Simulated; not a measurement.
# Ni6Nb2Ca3GeO, PBE: a self-consistent calculation at fixed positions

Program: an electronic-structure code (development build), plane waves with its own PAW datasets. The cell is a stack of two films. It was generated, and needn't be a real material.

## Input

Lengths are in Å, energies in eV and positions fractional. Keys for the starting density, mixing and convergence are left out.

```yaml
crystal:
  lattice:
    - [4.603737, 0.002396, 0.013222]
    - [0.002538, 4.911839, 0.022828]
    - [0.02752, 0.044861, 9.654902]
  atoms:
    - { symbol: Ni, position: [0.431175, 0.89067, 0.334066] }
    - { symbol: Ni, position: [0.422209, 0.408076, 0.338091] }
    - { symbol: Ni, position: [0.762984, 0.404159, 0.111063] }
    - { symbol: Ni, position: [0.777998, 0.899697, 0.112886] }
    - { symbol: Nb, position: [0.938021, 0.643751, 0.330431] }
    - { symbol: Nb, position: [0.278918, 0.154367, 0.11569] }
    - { symbol: Ni, position: [0.284424, 0.650013, 0.111881] }
    - { symbol: Ni, position: [0.933882, 0.138717, 0.336824] }
    - { symbol: Ca, position: [0.937525, 0.432606, 0.603873] }
    - { symbol: Ca, position: [0.45065, 0.926596, 0.604918] }
    - { symbol: Ca, position: [0.440622, 0.444658, 0.838209] }
    - { symbol: Ge, position: [0.948362, 0.925428, 0.847493] }
    - { symbol: O, position: [0.445956, 0.432314, 0.600768] }
kpoints:
  mp_grid: { grid: [4, 4, 2], shift: [0.5, 0.0, 0.0] }
magnetization:
  spin_polarized: false
scf:
  occupations: { method: gaussian, width: 0.2105 }
  lower_state_search: "off"
hamiltonian:
  pseudopotentials: { kind: paw }
  xc: pbe
basis:
  ecutwfc: 420
```

## Result

- Free energy: -54458.3089 eV per cell, -4189.1007 eV per atom (its zero depends on the PAW datasets)
- Energy extrapolated to zero smearing: -54458.2237 eV per cell
- Valence electrons: 184
- k-points at the start of the run: 16
- Spin: not polarised

Electrons near each atom are the smooth valence density's integral over a sphere (radii in Å: Ni 1.38, Nb 1.40, Ca 1.40, Ge 1.40, O 0.95). The spheres may overlap, only waves up to 11 Å⁻¹ are summed, and the values aren't ionic charges.

| Atom | Electrons |
|---|---|
| Ni 1 | 17.94 |
| Ni 2 | 17.82 |
| Ni 3 | 17.81 |
| Ni 4 | 17.87 |
| Nb 5 | 11.63 |
| Nb 6 | 11.54 |
| Ni 7 | 17.93 |
| Ni 8 | 17.91 |
| Ca 9 | 8.65 |
| Ca 10 | 8.54 |
| Ca 11 | 8.55 |
| Ge 12 | 12.73 |
| O 13 | 5.63 |

Long-wave Fourier components of the smooth valence density, as its integral over the cell times exp(-iG·r), in electrons:

| h k l | d, Å | Re | Im |
|---|---|---|---|
| 0 0 1 | 9.655 | 9.28 | -63.8 |
| 0 1 0 | 4.912 | -2.55 | 2.90 |
| 0 0 2 | 4.827 | -20.6 | -8.13 |
| 1 0 0 | 4.604 | -7.15 | 2.26 |
| 0 1 1 | 4.394 | 1.13 | 8.96 |
| 0 1 -1 | 4.361 | 1.48 | 10.2 |
| 1 0 1 | 4.165 | 9.62 | 14.2 |
| 1 0 -1 | 4.146 | 8.34 | 4.02 |
| 0 1 2 | 3.459 | -0.03 | 15.9 |
| 0 1 -2 | 3.427 | -9.95 | -14.6 |
| 1 1 0 | 3.361 | 20.7 | 6.08 |
| 1 -1 0 | 3.357 | 8.38 | 12.4 |
| 1 0 2 | 3.341 | 8.39 | 7.15 |
| 1 0 -2 | 3.322 | -8.28 | -1.48 |

This state isn't known to be the ground state.
